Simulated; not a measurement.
# SeCd, HSE06 with spin-orbit coupling: a self-consistent calculation at fixed positions

Program: an electronic-structure code (development build), plane waves with its own PAW datasets. The cell is a known structure type with other elements put in, at an estimated volume. It was generated, and needn't be a real material.

## Input

Lengths are in Å, energies in eV and positions fractional. Keys for the starting density, mixing and convergence are left out.

```yaml
crystal:
  lattice:
    - [0.0, 3.078076, 3.078076]
    - [3.078076, 0.0, 3.078076]
    - [3.078076, 3.078076, 0.0]
  atoms:
    - { symbol: Se, position: [0.0, 0.0, 0.0] }
    - { symbol: Cd, position: [0.25, 0.25, 0.25] }
kpoints:
  mp_grid: { grid: [3, 3, 3], shift: [0, 0, 0] }
magnetization:
  noncollinear: true
  spin_orbit: true
scf:
  occupations: { method: fermi_dirac }
hamiltonian:
  pseudopotentials: { kind: paw_fr }
  xc: hse06
basis:
  ecutwfc: 420
```

## Result

The hybrid ran on the mesh above. Its free energy and density were then corrected to a 5×5×5 mesh, by adding the change that a PBE run showed between the two meshes.

- Free energy: -13728.4657 eV per cell, -6864.2328 eV per atom (its zero depends on the PAW datasets)
- Valence electrons: 36
- k-points at the start of the run: 4
- Spin: spinor wavefunctions, with every site's spin moment under 0.01 μB

Electrons near each atom are the smooth valence density's integral over a sphere (radii in Å: Se 1.40, Cd 1.40). The spheres may overlap, only waves up to 11 Å⁻¹ are summed, and the values aren't ionic charges.

| Atom | Electrons |
|---|---|
| Se 1 | 15.13 |
| Cd 2 | 18.66 |

Long-wave Fourier components of the smooth valence density, as its integral over the cell times exp(-iG·r), in electrons:

| h k l | d, Å | Re | Im |
|---|---|---|---|
| 0 0 1 | 3.554 | 12.1 | -14.8 |
| 0 1 0 | 3.554 | 12.1 | -14.8 |
| 1 0 0 | 3.554 | 12.1 | -14.8 |
| 1 1 1 | 3.554 | 12.1 | 14.8 |
| 0 1 1 | 3.078 | -2.61 | 0.00 |
| 1 0 1 | 3.078 | -2.61 | 0.00 |
| 1 1 0 | 3.078 | -2.61 | 0.00 |
| 0 1 -1 | 2.176 | 18.7 | 0.00 |
| 1 0 -1 | 2.176 | 18.7 | 0.00 |
| 1 1 2 | 2.176 | 18.7 | 0.00 |
| 1 2 1 | 2.176 | 18.7 | 0.00 |
| 1 -1 0 | 2.176 | 18.7 | 0.00 |
| 2 1 1 | 2.176 | 18.7 | 0.00 |
| 0 1 2 | 1.856 | 7.14 | 8.41 |

This state isn't known to be the ground state.
